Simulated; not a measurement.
# Au2La2Mg4, PBEsol: a self-consistent calculation at fixed positions

Program: an electronic-structure code (development build), plane waves with its own PAW datasets. The cell is strained, with displaced atoms. It was generated, and needn't be a real material.

## Input

Lengths are in Å, energies in eV and positions fractional. Keys for the starting density, mixing and convergence are left out.

```yaml
crystal:
  lattice:
    - [4.441751, -0.073326, -0.104408]
    - [2.306989, -5.274515, -0.073319]
    - [0.187035, -0.032208, -8.147248]
  atoms:
    - { symbol: Au, position: [0.827895, 0.43772, 0.789821] }
    - { symbol: Au, position: [0.246524, 0.524695, 0.279838] }
    - { symbol: La, position: [0.964602, 0.946523, 0.781682] }
    - { symbol: La, position: [0.824769, 0.166625, 0.217275] }
    - { symbol: Mg, position: [0.393141, 0.279483, 0.94309] }
    - { symbol: Mg, position: [0.613786, 0.738212, 0.447746] }
    - { symbol: Mg, position: [0.624653, 0.714158, 0.061531] }
    - { symbol: Mg, position: [0.380741, 0.299954, 0.524591] }
kpoints:
  mp_grid: { grid: [5, 4, 3], shift: [0.0, 0.0, 0.5] }
magnetization:
  spin_polarized: false
scf:
  occupations: { method: fermi_dirac }
  lower_state_search: "off"
hamiltonian:
  pseudopotentials: { kind: paw }
  xc: pbesol
basis:
  ecutwfc: 420
```

## Result

- Free energy: -45985.9895 eV per cell, -5748.2487 eV per atom (its zero depends on the PAW datasets)
- Energy extrapolated to zero smearing: -45985.9068 eV per cell
- Valence electrons: 100
- k-points at the start of the run: 31
- Spin: not polarised

Electrons near each atom are the smooth valence density's integral over a sphere (radii in Å: Au 1.40, La 1.40, Mg 1.40). The spheres may overlap, only waves up to 11 Å⁻¹ are summed, and the values aren't ionic charges.

| Atom | Electrons |
|---|---|
| Au 1 | 18.01 |
| Au 2 | 18.10 |
| La 3 | 8.35 |
| La 4 | 8.40 |
| Mg 5 | 9.23 |
| Mg 6 | 8.91 |
| Mg 7 | 9.06 |
| Mg 8 | 9.22 |

Long-wave Fourier components of the smooth valence density, as its integral over the cell times exp(-iG·r), in electrons:

| h k l | d, Å | Re | Im |
|---|---|---|---|
| 0 0 1 | 8.140 | 4.19 | -2.07 |
| 0 1 0 | 5.236 | -26.6 | -7.51 |
| 0 1 1 | 4.417 | 11.1 | 1.19 |
| 0 1 -1 | 4.390 | -8.64 | -6.77 |
| 1 1 0 | 4.134 | -4.42 | 4.73 |
| 0 0 2 | 4.070 | -11.5 | 14.3 |
| 1 0 0 | 4.038 | -8.29 | 5.54 |
| 1 1 1 | 3.756 | 18.0 | -8.75 |
| 1 0 1 | 3.675 | -12.0 | 17.4 |
| 1 1 -1 | 3.619 | -14.1 | -3.36 |
| 1 0 -1 | 3.562 | 18.4 | -1.86 |
| 0 1 2 | 3.224 | 13.5 | -5.27 |
| 0 1 -2 | 3.203 | 8.15 | 12.0 |
| 1 1 2 | 2.969 | -20.7 | -1.95 |

This state isn't known to be the ground state.
